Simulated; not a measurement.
# Sc2, LDA: a self-consistent calculation at fixed positions

Program: an electronic-structure code (development build), plane waves with its own PAW datasets. The cell is disordered. It was generated, and needn't be a real material.

## Input

Lengths are in Å, energies in eV and positions fractional. Keys for the starting density, mixing and convergence are left out.

```yaml
crystal:
  lattice:
    - [3.683466, 0.489185, 0.914767]
    - [0.197786, 2.842336, -0.085399]
    - [-0.702429, 0.08527, 4.440322]
  atoms:
    - { symbol: Sc, position: [0.895154, 0.571451, 0.333315] }
    - { symbol: Sc, position: [0.341735, 0.091088, 0.775694] }
kpoints:
  mp_grid: { grid: [5, 6, 4], shift: [0.0, 0.5, 0.0] }
magnetization:
  spin_polarized: false
scf:
  occupations: { method: gaussian, width: 0.0172 }
  lower_state_search: "off"
hamiltonian:
  pseudopotentials: { kind: paw }
  xc: lda
basis:
  ecutwfc: 420
```

## Result

- Free energy: -4177.2411 eV per cell, -2088.6205 eV per atom (its zero depends on the PAW datasets)
- Energy extrapolated to zero smearing: -4177.2406 eV per cell
- Valence electrons: 22
- k-points at the start of the run: 60
- Spin: not polarised

Electrons near each atom are the smooth valence density's integral over a sphere (radii in Å: Sc 1.40). The spheres may overlap, only waves up to 11 Å⁻¹ are summed, and the values aren't ionic charges.

| Atom | Electrons |
|---|---|
| Sc 1 | 9.62 |
| Sc 2 | 9.62 |

Long-wave Fourier components of the smooth valence density, as its integral over the cell times exp(-iG·r), in electrons:

| h k l | d, Å | Re | Im |
|---|---|---|---|
| 0 0 1 | 4.476 | -2.86 | 1.02 |
| 1 0 0 | 3.743 | 1.83 | -1.69 |
| 1 0 1 | 3.014 | 5.51 | -10.5 |
| 0 1 0 | 2.798 | -0.34 | -0.61 |
| 1 0 -1 | 2.747 | -10.7 | 4.53 |
| 1 1 0 | 2.478 | -9.87 | -3.23 |
| 0 1 -1 | 2.415 | -1.66 | -9.79 |
| 0 1 1 | 2.332 | 7.37 | 6.44 |
| 0 0 2 | 2.238 | -6.90 | 5.64 |
| 1 1 1 | 2.194 | 2.53 | -0.07 |
| 1 1 -1 | 2.143 | 0.49 | 0.38 |
| 1 -1 0 | 2.061 | -1.94 | -8.14 |
| 1 0 2 | 2.005 | -0.59 | 4.15 |
| 1 -1 1 | 1.932 | 1.68 | 2.59 |

This state isn't known to be the ground state.
